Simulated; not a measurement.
# ThAu2In, r2SCAN: a self-consistent calculation at fixed positions

Program: an electronic-structure code (development build), plane waves with its own PAW datasets. The cell is disordered. It was generated, and needn't be a real material.

## Input

Lengths are in Å, energies in eV and positions fractional. Keys for the starting density, mixing and convergence are left out.

```yaml
crystal:
  lattice:
    - [5.028152, -0.986095, 0.035919]
    - [-0.742608, 4.495435, 0.285871]
    - [1.067233, 0.949448, 4.682253]
  atoms:
    - { symbol: Th, position: [0.689955, 0.693547, 0.559377] }
    - { symbol: Au, position: [0.196822, 0.696783, 0.035607] }
    - { symbol: Au, position: [0.979794, 0.147776, 0.898807] }
    - { symbol: In, position: [0.361447, 0.124786, 0.335107] }
kpoints:
  mp_grid: { grid: [4, 5, 4], shift: [0.5, 0.0, 0.0] }
magnetization:
  spin_polarized: false
scf:
  occupations: { method: fermi_dirac }
  lower_state_search: "off"
hamiltonian:
  pseudopotentials: { kind: paw }
  xc: r2scan
basis:
  ecutwfc: 500
```

## Result

- Free energy: -45184.2583 eV per cell, -11296.0646 eV per atom (its zero depends on the PAW datasets)
- Energy extrapolated to zero smearing: -45184.2170 eV per cell
- Valence electrons: 63
- k-points at the start of the run: 40
- Spin: not polarised

Electrons near each atom are the smooth valence density's integral over a sphere (radii in Å: Th 1.40, Au 1.40, In 1.40). The spheres may overlap, only waves up to 11 Å⁻¹ are summed, and the values aren't ionic charges.

| Atom | Electrons |
|---|---|
| Th 1 | 8.43 |
| Au 2 | 17.94 |
| Au 3 | 17.94 |
| In 4 | 11.60 |

Long-wave Fourier components of the smooth valence density, as its integral over the cell times exp(-iG·r), in electrons:

| h k l | d, Å | Re | Im |
|---|---|---|---|
| 1 0 0 | 4.607 | 11.2 | -13.7 |
| 0 0 1 | 4.586 | 15.6 | -0.43 |
| 0 1 0 | 4.077 | 8.53 | 1.17 |
| 1 -1 0 | 3.946 | -0.65 | 3.36 |
| 1 0 1 | 3.837 | 8.73 | -1.22 |
| 0 1 1 | 3.645 | 2.89 | 2.28 |
| 1 -1 -1 | 3.071 | 2.03 | 5.26 |
| 1 -1 1 | 2.918 | -22.5 | 18.4 |
| 1 0 -1 | 2.870 | 25.2 | -18.7 |
| 1 1 1 | 2.685 | 25.5 | 9.83 |
| 0 1 -1 | 2.671 | -1.86 | 2.83 |
| 1 1 0 | 2.579 | 6.53 | -3.24 |
| 2 -1 0 | 2.481 | -5.48 | 23.8 |
| 2 0 1 | 2.341 | 4.68 | 1.83 |

This state isn't known to be the ground state.
